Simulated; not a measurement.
# S6Tl5B2, PBE: a self-consistent calculation at fixed positions

Program: an electronic-structure code (development build), plane waves with its own PAW datasets. The cell is a crystal's, with a point defect. It was generated, and needn't be a real material.

## Input

Lengths are in Å, energies in eV and positions fractional. Keys for the starting density, mixing and convergence are left out.

```yaml
crystal:
  lattice:
    - [5.585642, 0.059397, 0.030323]
    - [0.105821, 9.80845, -0.393733]
    - [-0.933827, -0.279175, 6.763788]
  atoms:
    - { symbol: S, position: [0.663352, 0.253944, 0.423278] }
    - { symbol: S, position: [0.2941, 0.747761, 0.517829] }
    - { symbol: Tl, position: [0.278862, 0.060262, 0.665074] }
    - { symbol: Tl, position: [0.268643, 0.443608, 0.660036] }
    - { symbol: Tl, position: [0.729183, 0.952135, 0.336182] }
    - { symbol: B, position: [0.40963, 0.241943, 0.260822] }
    - { symbol: B, position: [0.619166, 0.745842, 0.758533] }
    - { symbol: S, position: [0.224177, 0.074633, 0.17952] }
    - { symbol: S, position: [0.77893, 0.580105, 0.826044] }
    - { symbol: S, position: [0.735987, 0.918461, 0.833901] }
    - { symbol: S, position: [0.259791, 0.430014, 0.182062] }
    - { symbol: Tl, position: [0.80238, 0.257858, 0.978361] }
    - { symbol: Tl, position: [0.1931, 0.748837, 0.027357] }
kpoints:
  mp_grid: { grid: [3, 2, 3], shift: [0.5, 0.0, 0.0] }
magnetization:
  spin_polarized: true
scf:
  occupations: { method: fermi_dirac }
hamiltonian:
  pseudopotentials: { kind: paw }
  xc: pbe
total_charge: -1
basis:
  ecutwfc: 420
```

## Result

- Free energy: -62942.9794 eV per cell, -4841.7676 eV per atom (its zero depends on the PAW datasets)
- Energy extrapolated to zero smearing: -62942.9790 eV per cell
- Valence electrons: 108
- k-points at the start of the run: 10
- Spin: collinear, with every site's spin moment under 0.01 μB

Electrons near each atom are the smooth valence density's integral over a sphere (radii in Å: S 1.32, Tl 1.40, B 1.15). The spheres may overlap, only waves up to 11 Å⁻¹ are summed, and the values aren't ionic charges.

| Atom | Electrons |
|---|---|
| S 1 | 5.58 |
| S 2 | 5.13 |
| Tl 3 | 11.16 |
| Tl 4 | 11.14 |
| Tl 5 | 11.17 |
| B 6 | 3.10 |
| B 7 | 2.78 |
| S 8 | 5.33 |
| S 9 | 5.35 |
| S 10 | 5.42 |
| S 11 | 5.21 |
| Tl 12 | 11.15 |
| Tl 13 | 11.16 |

Long-wave Fourier components of the smooth valence density, as its integral over the cell times exp(-iG·r), in electrons:

| h k l | d, Å | Re | Im |
|---|---|---|---|
| 0 1 0 | 9.783 | 10.4 | -4.47 |
| 0 0 1 | 6.753 | 4.16 | 6.84 |
| 0 1 -1 | 5.777 | -2.02 | 11.2 |
| 1 0 0 | 5.537 | -3.96 | -10.5 |
| 0 1 1 | 5.361 | -7.92 | -6.15 |
| 0 2 0 | 4.892 | 0.26 | 5.76 |
| 1 1 0 | 4.841 | 3.88 | 11.3 |
| 1 -1 0 | 4.797 | -8.03 | 6.79 |
| 1 0 -1 | 4.585 | 5.97 | 6.97 |
| 1 1 -1 | 4.256 | 0.86 | 0.13 |
| 0 2 -1 | 4.121 | -21.6 | -7.71 |
| 1 -1 -1 | 4.055 | -14.8 | -7.83 |
| 1 0 1 | 4.032 | 17.0 | 5.71 |
| 0 2 1 | 3.819 | -12.1 | 3.85 |

This state isn't known to be the ground state.
